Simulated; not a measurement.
# Co4As12, r2SCAN: a self-consistent calculation at fixed positions

Program: an electronic-structure code (development build), plane waves with its own PAW datasets. The cell matches entry 1011203 of the Crystallography Open Database, at 1.016 times its volume per atom.

## Input

Lengths are in Å, energies in eV and positions fractional. Keys for the starting density, mixing and convergence are left out.

```yaml
crystal:
  lattice:
    - [-4.11597, 4.11597, 4.11597]
    - [4.11597, -4.11597, 4.11597]
    - [4.11597, 4.11597, -4.11597]
  atoms:
    - { symbol: Co, position: [0.5, 0.5, 0.5] }
    - { symbol: Co, position: [0.0, 0.0, 0.5] }
    - { symbol: Co, position: [0.5, 0.0, 0.0] }
    - { symbol: Co, position: [0.0, 0.5, 0.0] }
    - { symbol: As, position: [0.5, 0.15, 0.35] }
    - { symbol: As, position: [0.8, 0.15, 0.65] }
    - { symbol: As, position: [0.5, 0.85, 0.65] }
    - { symbol: As, position: [0.2, 0.85, 0.35] }
    - { symbol: As, position: [0.35, 0.5, 0.15] }
    - { symbol: As, position: [0.65, 0.8, 0.15] }
    - { symbol: As, position: [0.65, 0.5, 0.85] }
    - { symbol: As, position: [0.35, 0.2, 0.85] }
    - { symbol: As, position: [0.15, 0.35, 0.5] }
    - { symbol: As, position: [0.15, 0.65, 0.8] }
    - { symbol: As, position: [0.85, 0.65, 0.5] }
    - { symbol: As, position: [0.85, 0.35, 0.2] }
kpoints:
  mp_grid: { grid: [3, 3, 3], shift: [0.5, 0.5, 0.5] }
magnetization:
  spin_polarized: false
scf:
  occupations: { method: gaussian, width: 0.0136 }
  lower_state_search: "off"
hamiltonian:
  pseudopotentials: { kind: paw }
  xc: r2scan
basis:
  ecutwfc: 500
```

## Result

- Free energy: -78905.3119 eV per cell, -4931.5820 eV per atom (its zero depends on the PAW datasets)
- Energy extrapolated to zero smearing: -78905.3119 eV per cell
- Valence electrons: 248
- k-points at the start of the run: 4
- Spin: not polarised

Electrons near each atom are the smooth valence density's integral over a sphere (radii in Å: Co 1.39, As 1.40). The spheres may overlap, only waves up to 11 Å⁻¹ are summed, and the values aren't ionic charges.

| Atom | Electrons |
|---|---|
| Co 1 | 17.18 |
| Co 2 | 17.18 |
| Co 3 | 17.18 |
| Co 4 | 17.18 |
| As 5 | 14.23 |
| As 6 | 14.23 |
| As 7 | 14.23 |
| As 8 | 14.23 |
| As 9 | 14.23 |
| As 10 | 14.23 |
| As 11 | 14.23 |
| As 12 | 14.23 |
| As 13 | 14.23 |
| As 14 | 14.23 |
| As 15 | 14.23 |
| As 16 | 14.23 |

Long-wave Fourier components of the smooth valence density, as its integral over the cell times exp(-iG·r), in electrons:

| h k l | d, Å | Re | Im |
|---|---|---|---|
| 0 0 1 | 5.821 | -18.2 | 0.00 |
| 0 1 0 | 5.821 | -18.2 | 0.00 |
| 0 1 -1 | 5.821 | -18.2 | 0.00 |
| 1 0 0 | 5.821 | -18.2 | 0.00 |
| 1 0 -1 | 5.821 | -18.2 | 0.00 |
| 1 -1 0 | 5.821 | -18.2 | 0.00 |
| 1 1 -1 | 4.116 | -39.6 | 0.00 |
| 1 -1 1 | 4.116 | -39.6 | 0.00 |
| 1 -1 -1 | 4.116 | -39.6 | 0.00 |
| 0 1 1 | 3.361 | -14.9 | 0.00 |
| 0 1 -2 | 3.361 | -14.9 | 0.00 |
| 0 2 -1 | 3.361 | -14.9 | 0.00 |
| 1 0 1 | 3.361 | -14.9 | 0.00 |
| 1 0 -2 | 3.361 | -14.9 | 0.00 |

This state isn't known to be the ground state.
